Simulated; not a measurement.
# K4Cr4, r2SCAN: a self-consistent calculation at fixed positions

Program: an electronic-structure code (development build), plane waves with its own PAW datasets. The cell is a known structure type with other elements put in, at an estimated volume. It was generated, and needn't be a real material.

## Input

Lengths are in Å, energies in eV and positions fractional. Keys for the starting density, mixing and convergence are left out.

```yaml
crystal:
  lattice:
    - [1.98325338, 3.43509341, 0.0]
    - [-1.98325338, 3.43509341, 0.0]
    - [0.0, 0.0, 16.86957973]
  atoms:
    - { symbol: K, position: [0.6667, 0.6666, 0.15] }
    - { symbol: K, position: [0.6666, 0.6667, 0.85] }
    - { symbol: Cr, position: [0.3333, 0.3334, 0.425] }
    - { symbol: Cr, position: [0.3334, 0.3333, 0.575] }
    - { symbol: Cr, position: [0.0, 0.0, 0.075] }
    - { symbol: Cr, position: [0.0, 0.0, 0.925] }
    - { symbol: K, position: [0.0, 0.0, 0.35] }
    - { symbol: K, position: [0.0, 0.0, 0.65] }
kpoints:
  mp_grid: { grid: [5, 5, 1], shift: [0.0, 0.0, 0.0] }
magnetization:
  spin_polarized: false
scf:
  occupations: { method: fermi_dirac }
  lower_state_search: "off"
hamiltonian:
  pseudopotentials: { kind: paw }
  xc: r2scan
basis:
  ecutwfc: 500
```

## Result

- Free energy: -19673.5312 eV per cell, -2459.1914 eV per atom (its zero depends on the PAW datasets)
- Energy extrapolated to zero smearing: -19673.1372 eV per cell
- Valence electrons: 92
- k-points at the start of the run: 9
- Spin: not polarised

Electrons near each atom are the smooth valence density's integral over a sphere (radii in Å: K 1.40, Cr 1.40). The spheres may overlap, only waves up to 11 Å⁻¹ are summed, and the values aren't ionic charges.

| Atom | Electrons |
|---|---|
| K 1 | 8.04 |
| K 2 | 8.04 |
| Cr 3 | 12.99 |
| Cr 4 | 12.99 |
| Cr 5 | 12.99 |
| Cr 6 | 12.99 |
| K 7 | 8.05 |
| K 8 | 8.05 |

Long-wave Fourier components of the smooth valence density, as its integral over the cell times exp(-iG·r), in electrons:

| h k l | d, Å | Re | Im |
|---|---|---|---|
| 0 0 2 | 8.435 | 21.2 | 0.00 |
| 0 0 4 | 4.217 | -34.3 | 0.00 |
| 0 1 0 | 3.435 | 15.6 | -8.09 |
| 1 0 0 | 3.435 | 15.6 | -8.09 |
| 1 1 0 | 3.435 | 15.6 | 8.09 |
| 0 1 1 | 3.366 | 17.3 | 20.9 |
| 0 1 -1 | 3.366 | 17.3 | 20.9 |
| 1 0 1 | 3.366 | 17.3 | 20.9 |
| 1 0 -1 | 3.366 | 17.3 | 20.9 |
| 1 1 1 | 3.366 | 17.3 | -20.9 |
| 1 1 -1 | 3.366 | 17.3 | -20.9 |
| 0 1 2 | 3.181 | 4.03 | -12.7 |
| 0 1 -2 | 3.181 | 4.04 | -12.7 |
| 1 0 2 | 3.181 | 4.04 | -12.7 |

This state isn't known to be the ground state.
